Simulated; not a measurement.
# KIr2In9, a composed functional: a self-consistent calculation at fixed positions

Program: an electronic-structure code (development build), plane waves with its own PAW datasets. The cell is a known structure type with other elements put in, at an estimated volume. It was generated, and needn't be a real material.

## Input

Lengths are in Å, energies in eV and positions fractional. Keys for the starting density, mixing and convergence are left out.

```yaml
crystal:
  lattice:
    - [4.412079, 7.641943, 0.0]
    - [-4.412079, 7.641943, 0.0]
    - [0.0, 0.0, 4.252138]
  atoms:
    - { symbol: K, position: [0.0, 0.0, 0.0] }
    - { symbol: Ir, position: [0.3333, 0.3334, 0.0] }
    - { symbol: Ir, position: [0.6666, 0.6667, 0.0] }
    - { symbol: In, position: [0.2084, 0.20839, 0.5] }
    - { symbol: In, position: [0.79161, 0.41679, 0.5] }
    - { symbol: In, position: [0.58321, 0.2084, 0.5] }
    - { symbol: In, position: [0.7916, 0.79161, 0.5] }
    - { symbol: In, position: [0.20839, 0.58321, 0.5] }
    - { symbol: In, position: [0.41679, 0.7916, 0.5] }
    - { symbol: In, position: [0.0, 0.5, 0.0] }
    - { symbol: In, position: [0.5, 0.5, 0.0] }
    - { symbol: In, position: [0.5, 0.0, 0.0] }
kpoints:
  mp_grid: { grid: [3, 3, 4], shift: [0.0, 0.0, 0.0] }
magnetization:
  spin_polarized: false
scf:
  occupations: { method: fermi_dirac }
  lower_state_search: "off"
hamiltonian:
  pseudopotentials: { kind: paw }
  xc: { exchange: slater, correlation: pbe }
basis:
  ecutwfc: 420
```

## Result

- Free energy: -73240.1206 eV per cell, -6103.3434 eV per atom (its zero depends on the PAW datasets)
- Energy extrapolated to zero smearing: -73240.0695 eV per cell
- Valence electrons: 160
- k-points at the start of the run: 12
- Spin: not polarised

Electrons near each atom are the smooth valence density's integral over a sphere (radii in Å: K 1.40, Ir 1.40, In 1.40). The spheres may overlap, only waves up to 11 Å⁻¹ are summed, and the values aren't ionic charges.

| Atom | Electrons |
|---|---|
| K 1 | 7.81 |
| Ir 2 | 16.13 |
| Ir 3 | 16.13 |
| In 4 | 11.47 |
| In 5 | 11.47 |
| In 6 | 11.47 |
| In 7 | 11.47 |
| In 8 | 11.47 |
| In 9 | 11.47 |
| In 10 | 11.69 |
| In 11 | 11.69 |
| In 12 | 11.69 |

Long-wave Fourier components of the smooth valence density, as its integral over the cell times exp(-iG·r), in electrons:

| h k l | d, Å | Re | Im |
|---|---|---|---|
| 0 1 0 | 7.642 | -27.6 | 0.00 |
| 1 0 0 | 7.642 | -27.6 | 0.00 |
| 1 1 0 | 7.642 | -27.6 | 0.00 |
| 1 -1 0 | 4.412 | 15.0 | 0.02 |
| 1 2 0 | 4.412 | 15.0 | -0.01 |
| 2 1 0 | 4.412 | 15.0 | 0.01 |
| 0 0 1 | 4.252 | 3.25 | 0.00 |
| 0 2 0 | 3.821 | -1.34 | 0.01 |
| 2 0 0 | 3.821 | -1.34 | -0.01 |
| 2 2 0 | 3.821 | -1.36 | 0.00 |
| 0 1 1 | 3.716 | -8.75 | 0.00 |
| 0 1 -1 | 3.716 | -8.75 | 0.00 |
| 1 0 1 | 3.716 | -8.75 | 0.00 |
| 1 0 -1 | 3.716 | -8.75 | 0.00 |

This state isn't known to be the ground state.
